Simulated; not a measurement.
# Y3Ag3Mg3Cl, HSE06: a self-consistent calculation at fixed positions

Program: an electronic-structure code (development build), plane waves with its own PAW datasets. The cell is a crystal's, with a point defect. It was generated, and needn't be a real material.

## Input

Lengths are in Å, energies in eV and positions fractional. Keys for the starting density, mixing and convergence are left out.

```yaml
crystal:
  lattice:
    - [3.868078, 6.713891, 0.043524]
    - [-4.066888, 6.828674, 0.042636]
    - [0.000479, 0.026869, 4.314795]
  atoms:
    - { symbol: "Y", position: [0.618706, 0.381922, 0.508464] }
    - { symbol: "Y", position: [0.419291, 0.015131, 0.53447] }
    - { symbol: "Y", position: [0.984051, 0.615771, 0.475028] }
    - { symbol: Ag, position: [0.33337, 0.332502, 0.000982] }
    - { symbol: Ag, position: [0.691108, 0.664185, 0.055082] }
    - { symbol: Ag, position: [0.993911, 0.027899, 0.536073] }
    - { symbol: Mg, position: [0.247388, 0.748371, 0.001182] }
    - { symbol: Mg, position: [0.741439, 0.011712, 0.055243] }
    - { symbol: Mg, position: [0.97244, 0.273832, 0.972456] }
    - { symbol: Cl, position: [0.213683, 0.738715, 0.482939] }
kpoints:
  mp_grid: { grid: [2, 2, 3], shift: [0, 0, 0] }
magnetization:
  spin_polarized: false
scf:
  occupations: { method: fermi_dirac }
hamiltonian:
  pseudopotentials: { kind: paw }
  xc: hse06
basis:
  ecutwfc: 420
```

## Result

The hybrid ran on the mesh above. Its free energy and density were then corrected to a 3×3×4 mesh, by adding the change that a PBE run showed between the two meshes.

- Free energy: -41187.6707 eV per cell, -4118.7671 eV per atom (its zero depends on the PAW datasets)
- Valence electrons: 127
- k-points at the start of the run: 8
- Spin: not polarised

Electrons near each atom are the smooth valence density's integral over a sphere (radii in Å: Y 1.40, Ag 1.40, Mg 1.40, Cl 1.28). The spheres may overlap, only waves up to 11 Å⁻¹ are summed, and the values aren't ionic charges.

| Atom | Electrons |
|---|---|
| Y 1 | 8.73 |
| Y 2 | 8.66 |
| Y 3 | 8.85 |
| Ag 4 | 18.11 |
| Ag 5 | 18.14 |
| Ag 6 | 18.51 |
| Mg 7 | 9.41 |
| Mg 8 | 8.96 |
| Mg 9 | 8.95 |
| Cl 10 | 6.80 |

Long-wave Fourier components of the smooth valence density, as its integral over the cell times exp(-iG·r), in electrons:

| h k l | d, Å | Re | Im |
|---|---|---|---|
| 0 1 0 | 6.933 | 2.25 | 1.21 |
| 1 1 0 | 6.769 | 6.28 | 2.65 |
| 1 0 0 | 6.759 | 6.77 | 0.33 |
| 0 0 1 | 4.314 | 12.7 | -3.06 |
| 1 2 0 | 3.972 | 24.8 | 1.51 |
| 1 -1 0 | 3.966 | 18.6 | -0.28 |
| 2 1 0 | 3.874 | 33.3 | -12.2 |
| 0 1 1 | 3.673 | -10.9 | 2.51 |
| 1 1 1 | 3.659 | -19.1 | 6.66 |
| 0 1 -1 | 3.653 | -25.6 | -7.03 |
| 1 0 1 | 3.648 | -9.18 | 6.57 |
| 1 0 -1 | 3.626 | -22.7 | -1.38 |
| 1 1 -1 | 3.618 | -22.7 | -4.56 |
| 0 2 0 | 3.466 | -4.88 | -6.01 |

This state isn't known to be the ground state.
